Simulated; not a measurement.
# OH2, r2SCAN: a self-consistent calculation at fixed positions

Program: an electronic-structure code (development build), plane waves with its own PAW datasets. The system is an isolated atom, molecule or cluster in a periodic box.

## Input

Lengths are in Å, energies in eV and positions fractional. Keys for the starting density, mixing and convergence are left out.

```yaml
crystal:
  lattice:
    - [8.66887, 0.0, 0.0]
    - [0.0, 8.413503, 0.0]
    - [0.0, 0.0, 9.044333]
  atoms:
    - { symbol: O, position: [0.465807199, 0.539718215, 0.495123577] }
    - { symbol: H, position: [0.446722825, 0.460281785, 0.571822239] }
    - { symbol: H, position: [0.553277175, 0.500860166, 0.428177761] }
kpoints:
  mp_grid: { grid: [1, 1, 1], shift: [0.0, 0.0, 0.0] }
magnetization:
  spin_polarized: false
scf:
  occupations: { method: fermi_dirac }
  lower_state_search: "off"
hamiltonian:
  pseudopotentials: { kind: paw }
  xc: r2scan
basis:
  ecutwfc: 500
```

## Result

- Free energy: -600.2508 eV per cell, -200.0836 eV per atom (its zero depends on the PAW datasets)
- Energy extrapolated to zero smearing: -600.2508 eV per cell
- Valence electrons: 8
- k-points at the start of the run: 1
- Spin: not polarised

Electrons near each atom are the smooth valence density's integral over a sphere (radii in Å: O 0.95, H 0.66). The spheres may overlap, only waves up to 11 Å⁻¹ are summed, and the values aren't ionic charges.

| Atom | Electrons |
|---|---|
| O 1 | 5.92 |
| H 2 | 1.02 |
| H 3 | 0.91 |

Long-wave Fourier components of the smooth valence density, as its integral over the cell times exp(-iG·r), in electrons:

| h k l | d, Å | Re | Im |
|---|---|---|---|
| 0 0 1 | 9.044 | -7.54 | -0.20 |
| 1 0 0 | 8.669 | -7.41 | -1.35 |
| 0 1 0 | 8.414 | -7.38 | 1.40 |
| 1 0 1 | 6.258 | 7.07 | 1.46 |
| 1 0 -1 | 6.258 | 6.91 | 1.11 |
| 0 1 1 | 6.160 | 7.05 | -1.16 |
| 0 1 -1 | 6.160 | 6.88 | -1.55 |
| 1 1 0 | 6.037 | 7.11 | -0.07 |
| 1 -1 0 | 6.037 | 6.58 | 2.55 |
| 1 1 1 | 5.021 | -6.87 | -0.12 |
| 1 1 -1 | 5.021 | -6.56 | 0.28 |
| 1 -1 1 | 5.021 | -6.21 | -2.59 |
| 1 -1 -1 | 5.021 | -6.21 | -2.31 |
| 0 0 2 | 4.522 | 6.35 | 0.34 |

This state isn't known to be the ground state.
